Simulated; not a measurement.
# SrB4, PBEsol: a self-consistent calculation at fixed positions

Program: an electronic-structure code (development build), plane waves with its own PAW datasets. The cell is a known structure type with other elements put in, at an estimated volume. It was generated, and needn't be a real material.

## Input

Lengths are in Å, energies in eV and positions fractional. Keys for the starting density, mixing and convergence are left out.

```yaml
crystal:
  lattice:
    - [0.0, 3.688197, 0.0]
    - [3.688197, 0.0, 0.0]
    - [1.844099, 1.844099, -4.464879]
  atoms:
    - { symbol: Sr, position: [0.0, 0.0, 0.0] }
    - { symbol: B, position: [0.38, 0.38, 0.24] }
    - { symbol: B, position: [0.62, 0.62, 0.76] }
    - { symbol: B, position: [0.75, 0.25, 0.5] }
    - { symbol: B, position: [0.25, 0.75, 0.5] }
kpoints:
  mp_grid: { grid: [5, 5, 4], shift: [0.5, 0.5, 0.0] }
magnetization:
  spin_polarized: false
scf:
  occupations: { method: fermi_dirac }
  lower_state_search: "off"
hamiltonian:
  pseudopotentials: { kind: paw }
  xc: pbesol
basis:
  ecutwfc: 420
```

## Result

- Free energy: -4099.7699 eV per cell, -819.9540 eV per atom (its zero depends on the PAW datasets)
- Energy extrapolated to zero smearing: -4099.7599 eV per cell
- Valence electrons: 22
- k-points at the start of the run: 33
- Spin: not polarised

Electrons near each atom are the smooth valence density's integral over a sphere (radii in Å: Sr 1.40, B 1.15). The spheres may overlap, only waves up to 11 Å⁻¹ are summed, and the values aren't ionic charges.

| Atom | Electrons |
|---|---|
| Sr 1 | 8.28 |
| B 2 | 2.54 |
| B 3 | 2.54 |
| B 4 | 2.41 |
| B 5 | 2.41 |

Long-wave Fourier components of the smooth valence density, as its integral over the cell times exp(-iG·r), in electrons:

| h k l | d, Å | Re | Im |
|---|---|---|---|
| 0 0 1 | 4.465 | 2.99 | 0.00 |
| 0 1 0 | 3.409 | 3.02 | 0.00 |
| 0 1 1 | 3.409 | 3.02 | 0.00 |
| 1 0 0 | 3.409 | 3.02 | 0.00 |
| 1 0 1 | 3.409 | 3.02 | 0.00 |
| 1 1 1 | 2.608 | 3.81 | 0.00 |
| 1 -1 0 | 2.608 | 3.82 | 0.00 |
| 0 1 2 | 2.316 | 4.10 | 0.00 |
| 0 1 -1 | 2.316 | 4.10 | 0.00 |
| 1 0 2 | 2.316 | 4.10 | 0.00 |
| 1 0 -1 | 2.316 | 4.10 | 0.00 |
| 1 1 0 | 2.252 | 4.39 | 0.00 |
| 1 1 2 | 2.252 | 4.40 | 0.00 |
| 1 -1 1 | 2.252 | 4.40 | 0.00 |

This state isn't known to be the ground state.
